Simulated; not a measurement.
# NiHLa, r2SCANh: a self-consistent calculation at fixed positions

Program: an electronic-structure code (development build), plane waves with its own PAW datasets. The cell is a known structure type with other elements put in, at an estimated volume. It was generated, and needn't be a real material.

## Input

Lengths are in Å, energies in eV and positions fractional. Keys for the starting density, mixing and convergence are left out.

```yaml
crystal:
  lattice:
    - [2.233379, 3.868321, 0.0]
    - [-2.233379, 3.868321, 0.0]
    - [0.0, 0.0, 4.207643]
  atoms:
    - { symbol: Ni, position: [0.6667, 0.6666, 0.0] }
    - { symbol: H, position: [0.6667, 0.6666, 0.5] }
    - { symbol: La, position: [0.0, 0.0, 0.5] }
kpoints:
  mp_grid: { grid: [3, 3, 3], shift: [0, 0, 0] }
magnetization:
  spin_polarized: false
scf:
  occupations: { method: fermi_dirac, width: 0.0151 }
hamiltonian:
  pseudopotentials: { kind: paw }
  xc: r2scanh
basis:
  ecutwfc: 500
```

## Result

The hybrid ran on the mesh above. Its free energy and density were then corrected to a 5×5×4 mesh, by adding the change that an r2SCAN run showed between the two meshes.

- Free energy: -12124.1760 eV per cell, -4041.3920 eV per atom (its zero depends on the PAW datasets)
- Valence electrons: 30
- k-points at the start of the run: 8
- Spin: not polarised

Electrons near each atom are the smooth valence density's integral over a sphere (radii in Å: Ni 1.38, H 0.66, La 1.40). The spheres may overlap, only waves up to 11 Å⁻¹ are summed, and the values aren't ionic charges.

| Atom | Electrons |
|---|---|
| Ni 1 | 17.27 |
| H 2 | 0.60 |
| La 3 | 8.04 |

Long-wave Fourier components of the smooth valence density, as its integral over the cell times exp(-iG·r), in electrons:

| h k l | d, Å | Re | Im |
|---|---|---|---|
| 0 0 1 | 4.208 | 8.75 | 0.00 |
| 0 1 0 | 3.868 | -2.39 | 13.8 |
| 1 0 0 | 3.868 | -2.38 | 13.8 |
| 1 1 0 | 3.868 | -2.38 | -13.8 |
| 0 1 1 | 2.848 | -9.95 | 10.8 |
| 0 1 -1 | 2.848 | -9.95 | 10.8 |
| 1 0 1 | 2.848 | -9.95 | 10.8 |
| 1 0 -1 | 2.848 | -9.95 | 10.8 |
| 1 1 1 | 2.848 | -9.95 | -10.8 |
| 1 1 -1 | 2.848 | -9.95 | -10.8 |
| 1 2 0 | 2.233 | 14.1 | 0.01 |
| 1 -1 0 | 2.233 | 14.1 | -0.01 |
| 2 1 0 | 2.233 | 14.1 | 0.00 |
| 0 0 2 | 2.104 | 13.1 | 0.00 |

This state isn't known to be the ground state.
